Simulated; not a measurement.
# Bi4Ag4Eu4, PBE: a self-consistent calculation at fixed positions

Program: an electronic-structure code (development build), plane waves with its own PAW datasets. The cell is strained, with displaced atoms. It was generated, and needn't be a real material.

## Input

Lengths are in Å, energies in eV and positions fractional. Keys for the starting density, mixing and convergence are left out.

```yaml
crystal:
  lattice:
    - [7.410315, 4.247243, -0.025794]
    - [-2.474146, 4.254242, 0.009427]
    - [4.912841, -0.002301, 8.244556]
  atoms:
    - { symbol: Bi, position: [0.032344, 0.673041, 0.272848] }
    - { symbol: Bi, position: [0.526877, 0.147, 0.233195] }
    - { symbol: Bi, position: [0.435252, 0.837471, 0.76092] }
    - { symbol: Bi, position: [0.947836, 0.382391, 0.755724] }
    - { symbol: Ag, position: [0.289045, 0.39563, 0.756823] }
    - { symbol: Ag, position: [0.77863, 0.869377, 0.764962] }
    - { symbol: Ag, position: [0.240006, 0.103713, 0.224665] }
    - { symbol: Ag, position: [0.711233, 0.647288, 0.279198] }
    - { symbol: Eu, position: [0.973146, 0.084589, 0.025694] }
    - { symbol: Eu, position: [0.496332, 0.526995, 0.013604] }
    - { symbol: Eu, position: [0.255553, 0.769272, 0.514268] }
    - { symbol: Eu, position: [0.727542, 0.285109, 0.527039] }
kpoints:
  mp_grid: { grid: [3, 4, 2], shift: [0.5, 0.0, 0.0] }
magnetization:
  spin_polarized: false
scf:
  occupations: { method: fermi_dirac }
  lower_state_search: "off"
hamiltonian:
  pseudopotentials: { kind: paw }
  xc: pbe
basis:
  ecutwfc: 420
```

## Result

- Free energy: -114992.6172 eV per cell, -9582.7181 eV per atom (its zero depends on the PAW datasets)
- Energy extrapolated to zero smearing: -114990.7737 eV per cell
- Valence electrons: 204
- k-points at the start of the run: 14
- Spin: not polarised

Electrons near each atom are the smooth valence density's integral over a sphere (radii in Å: Bi 1.40, Ag 1.40, Eu 1.40). The spheres may overlap, only waves up to 11 Å⁻¹ are summed, and the values aren't ionic charges.

| Atom | Electrons |
|---|---|
| Bi 1 | 12.96 |
| Bi 2 | 13.04 |
| Bi 3 | 13.02 |
| Bi 4 | 12.96 |
| Ag 5 | 18.17 |
| Ag 6 | 18.07 |
| Ag 7 | 18.19 |
| Ag 8 | 18.06 |
| Eu 9 | 14.68 |
| Eu 10 | 14.72 |
| Eu 11 | 14.68 |
| Eu 12 | 14.69 |

Long-wave Fourier components of the smooth valence density, as its integral over the cell times exp(-iG·r), in electrons:

| h k l | d, Å | Re | Im |
|---|---|---|---|
| 0 0 1 | 8.262 | 2.96 | 0.80 |
| 1 0 0 | 7.606 | -6.88 | 0.39 |
| 1 0 1 | 7.569 | -1.32 | -1.16 |
| 0 1 0 | 4.721 | -2.51 | 3.87 |
| 0 1 -1 | 4.712 | 5.21 | 0.13 |
| 1 0 -1 | 4.642 | 0.72 | -2.98 |
| 1 0 2 | 4.616 | -7.33 | 5.04 |
| 1 -1 1 | 4.276 | -13.9 | 8.44 |
| 2 0 1 | 4.270 | 3.87 | 0.49 |
| 1 1 0 | 4.253 | 0.06 | -7.58 |
| 0 0 2 | 4.131 | -52.7 | -4.40 |
| 1 -1 0 | 3.807 | 14.0 | 0.02 |
| 2 0 0 | 3.803 | -21.0 | 11.3 |
| 1 -1 2 | 3.788 | -19.7 | 11.8 |

This state isn't known to be the ground state.
